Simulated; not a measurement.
# Pt6Cl2, r2SCAN: a self-consistent calculation at fixed positions

Program: an electronic-structure code (development build), plane waves with its own PAW datasets. The cell is a slab in vacuum. It was generated, and needn't be a real material.

## Input

Lengths are in Å, energies in eV and positions fractional. Keys for the starting density, mixing and convergence are left out.

```yaml
crystal:
  lattice:
    - [3.848744, 0.0, 0.0]
    - [0.100464, -3.909465, 0.0]
    - [0.0, 0.0, 23.1564574]
  atoms:
    - { symbol: Pt, position: [0.007524, 0.51556, 0.37579089] }
    - { symbol: Pt, position: [0.001072, 0.564212, 0.53206847] }
    - { symbol: Pt, position: [0.519761, 0.558233, 0.47399108] }
    - { symbol: Pt, position: [0.498104, 0.474289, 0.63293176] }
    - { symbol: Pt, position: [0.48821, 0.974294, 0.36706824] }
    - { symbol: Pt, position: [0.542123, 0.016664, 0.53490159] }
    - { symbol: Cl, position: [0.088596, 0.96007, 0.44813025] }
    - { symbol: Cl, position: [0.040847, 0.991944, 0.62605816] }
kpoints:
  mp_grid: { grid: [5, 5, 1], shift: [0.5, 0.0, 0.0] }
magnetization:
  spin_polarized: false
scf:
  occupations: { method: fermi_dirac, width: 0.0106 }
  lower_state_search: "off"
hamiltonian:
  pseudopotentials: { kind: paw }
  xc: r2scan
efield:
  axis: 3
  dipole_correction: true
basis:
  ecutwfc: 500
```

## Result

- Free energy: -77377.2808 eV per cell, -9672.1601 eV per atom (its zero depends on the PAW datasets)
- Energy extrapolated to zero smearing: -77377.2778 eV per cell
- Valence electrons: 122
- k-points at the start of the run: 13
- Spin: not polarised

Electrons near each atom are the smooth valence density's integral over a sphere (radii in Å: Pt 1.40, Cl 1.28). The spheres may overlap, only waves up to 11 Å⁻¹ are summed, and the values aren't ionic charges.

| Atom | Electrons |
|---|---|
| Pt 1 | 16.93 |
| Pt 2 | 17.48 |
| Pt 3 | 17.73 |
| Pt 4 | 16.70 |
| Pt 5 | 16.90 |
| Pt 6 | 17.39 |
| Cl 7 | 6.53 |
| Cl 8 | 6.19 |

Long-wave Fourier components of the smooth valence density, as its integral over the cell times exp(-iG·r), in electrons:

| h k l | d, Å | Re | Im |
|---|---|---|---|
| 0 0 1 | 23.157 | -100 | -5.30 |
| 0 0 2 | 11.578 | 49.9 | 6.10 |
| 0 0 3 | 7.719 | -2.08 | -0.92 |
| 0 0 4 | 5.789 | -17.2 | -7.81 |
| 0 0 5 | 4.631 | 4.86 | 15.5 |
| 0 1 0 | 3.909 | -15.5 | 11.1 |
| 0 0 6 | 3.859 | 21.1 | -18.5 |
| 0 1 1 | 3.855 | 17.4 | -16.1 |
| 0 1 -1 | 3.855 | 8.85 | -4.71 |
| 1 0 0 | 3.848 | -17.4 | -0.26 |
| 1 0 1 | 3.795 | 12.4 | -5.92 |
| 1 0 -1 | 3.795 | 15.2 | 4.59 |
| 0 1 2 | 3.704 | -13.3 | 14.5 |
| 0 1 -2 | 3.704 | -1.61 | 2.64 |

This state isn't known to be the ground state.
